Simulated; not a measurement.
# Pr2O6Al2, PBE: a self-consistent calculation at fixed positions

Program: an electronic-structure code (development build), plane waves with its own PAW datasets. The cell is disordered. It was generated, and needn't be a real material.

## Input

Lengths are in Å, energies in eV and positions fractional. Keys for the starting density, mixing and convergence are left out.

```yaml
crystal:
  lattice:
    - [4.871663, 0.545005, -0.207897]
    - [0.65595, 5.4933, -0.318614]
    - [-0.825785, -0.312229, 4.199236]
  atoms:
    - { symbol: Pr, position: [0.496544, 0.765239, 0.154573] }
    - { symbol: Pr, position: [0.0286, 0.970316, 0.576126] }
    - { symbol: O, position: [0.668382, 0.132264, 0.124351] }
    - { symbol: O, position: [0.924396, 0.230541, 0.055063] }
    - { symbol: O, position: [0.868393, 0.70902, 0.861539] }
    - { symbol: O, position: [0.226697, 0.532433, 0.743257] }
    - { symbol: O, position: [0.046427, 0.44481, 0.962739] }
    - { symbol: O, position: [0.152816, 0.553666, 0.323153] }
    - { symbol: Al, position: [0.883334, 0.451529, 0.511756] }
    - { symbol: Al, position: [0.524698, 0.292709, 0.600698] }
kpoints:
  mp_grid: { grid: [4, 4, 4], shift: [0.0, 0.5, 0.5] }
magnetization:
  spin_polarized: false
scf:
  occupations: { method: fermi_dirac }
  lower_state_search: "off"
hamiltonian:
  pseudopotentials: { kind: paw }
  xc: pbe
basis:
  ecutwfc: 420
```

## Result

- Free energy: -18331.4574 eV per cell, -1833.1457 eV per atom (its zero depends on the PAW datasets)
- Energy extrapolated to zero smearing: -18331.1077 eV per cell
- Valence electrons: 68
- k-points at the start of the run: 32
- Spin: not polarised

Electrons near each atom are the smooth valence density's integral over a sphere (radii in Å: Pr 1.40, O 0.95, Al 1.40). The spheres may overlap, only waves up to 11 Å⁻¹ are summed, and the values aren't ionic charges.

| Atom | Electrons |
|---|---|
| Pr 1 | 10.74 |
| Pr 2 | 10.83 |
| O 3 | 5.67 |
| O 4 | 5.72 |
| O 5 | 5.75 |
| O 6 | 5.88 |
| O 7 | 5.86 |
| O 8 | 5.76 |
| Al 9 | 3.91 |
| Al 10 | 2.66 |

Long-wave Fourier components of the smooth valence density, as the integral over the cell of the density times exp(-iG·r), in electrons:

| h k l | d, Å | Re | Im |
|---|---|---|---|
| 0 1 0 | 5.365 | -4.20 | 6.08 |
| 1 0 0 | 4.664 | 13.8 | -0.49 |
| 0 0 1 | 4.144 | 8.94 | -1.77 |
| 1 1 0 | 3.935 | 1.02 | 4.92 |
| 1 0 -1 | 3.491 | -5.07 | -2.32 |
| 0 1 -1 | 3.453 | -3.19 | 0.17 |
| 1 1 -1 | 3.305 | -2.95 | -3.70 |
| 1 -1 0 | 3.213 | -7.88 | 14.0 |
| 0 1 1 | 3.129 | -5.79 | -5.40 |
| 1 0 1 | 2.813 | 1.68 | 15.4 |
| 0 2 0 | 2.683 | 1.85 | -5.68 |
| 1 -1 -1 | 2.653 | -14.9 | -0.49 |
| 1 2 0 | 2.559 | 10.5 | -10.6 |
| 1 1 1 | 2.547 | -10.6 | -5.18 |

This state isn't known to be the ground state. Spin polarisation was switched off, and a magnetic state may lie much lower.
